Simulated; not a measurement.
# VCl2, a composed functional: a self-consistent calculation at fixed positions

Program: an electronic-structure code (development build), plane waves with its own PAW datasets. The cell is a known structure type with other elements put in, at an estimated volume. It was generated, and needn't be a real material.

## Input

Lengths are in Å, energies in eV and positions fractional. Keys for the starting density, mixing and convergence are left out.

```yaml
crystal:
  lattice:
    - [1.12523902, -3.46005351, 0.0]
    - [0.0, 1.9129931, -3.09493183]
    - [5.88235604, 0.0, 0.0]
  atoms:
    - { symbol: V, position: [0.0, 0.0, 0.0] }
    - { symbol: Cl, position: [0.5, 0.75, 0.75] }
    - { symbol: Cl, position: [0.5, 0.25, 0.25] }
kpoints:
  mp_grid: { grid: [6, 6, 4], shift: [0.0, 0.0, 0.5] }
magnetization:
  spin_polarized: false
scf:
  occupations: { method: fermi_dirac }
  lower_state_search: "off"
hamiltonian:
  pseudopotentials: { kind: paw }
  xc: { exchange: pbe, correlation: pbe }
basis:
  ecutwfc: 420
```

## Result

- Free energy: -5073.6928 eV per cell, -1691.2309 eV per atom (its zero depends on the PAW datasets)
- Energy extrapolated to zero smearing: -5073.6077 eV per cell
- Valence electrons: 27
- k-points at the start of the run: 42
- Spin: not polarised

Electrons near each atom are the smooth valence density's integral over a sphere (radii in Å: V 1.40, Cl 1.28). The spheres may overlap, only waves up to 11 Å⁻¹ are summed, and the values aren't ionic charges.

| Atom | Electrons |
|---|---|
| V 1 | 11.93 |
| Cl 2 | 6.25 |
| Cl 3 | 6.25 |

Long-wave Fourier components of the smooth valence density, as the integral over the cell of the density times exp(-iG·r), in electrons:

| h k l | d, Å | Re | Im |
|---|---|---|---|
| 0 0 1 | 5.495 | 11.0 | 0.00 |
| 0 1 0 | 3.095 | 8.48 | 0.00 |
| 1 0 1 | 3.095 | 8.48 | 0.00 |
| 1 -1 0 | 3.095 | 8.48 | 0.00 |
| 0 1 1 | 2.943 | 1.42 | 0.00 |
| 1 0 0 | 2.943 | 1.42 | 0.00 |
| 1 -1 1 | 2.943 | 1.42 | 0.00 |
| 0 0 2 | 2.747 | 1.72 | 0.00 |
| 1 0 2 | 2.503 | 12.3 | 0.00 |
| 0 1 -1 | 2.503 | 12.3 | 0.00 |
| 1 -1 -1 | 2.503 | 12.3 | 0.00 |
| 0 1 2 | 2.278 | 6.57 | 0.00 |
| 1 0 -1 | 2.278 | 6.57 | 0.00 |
| 1 -1 2 | 2.278 | 6.57 | 0.00 |

This state isn't known to be the ground state.
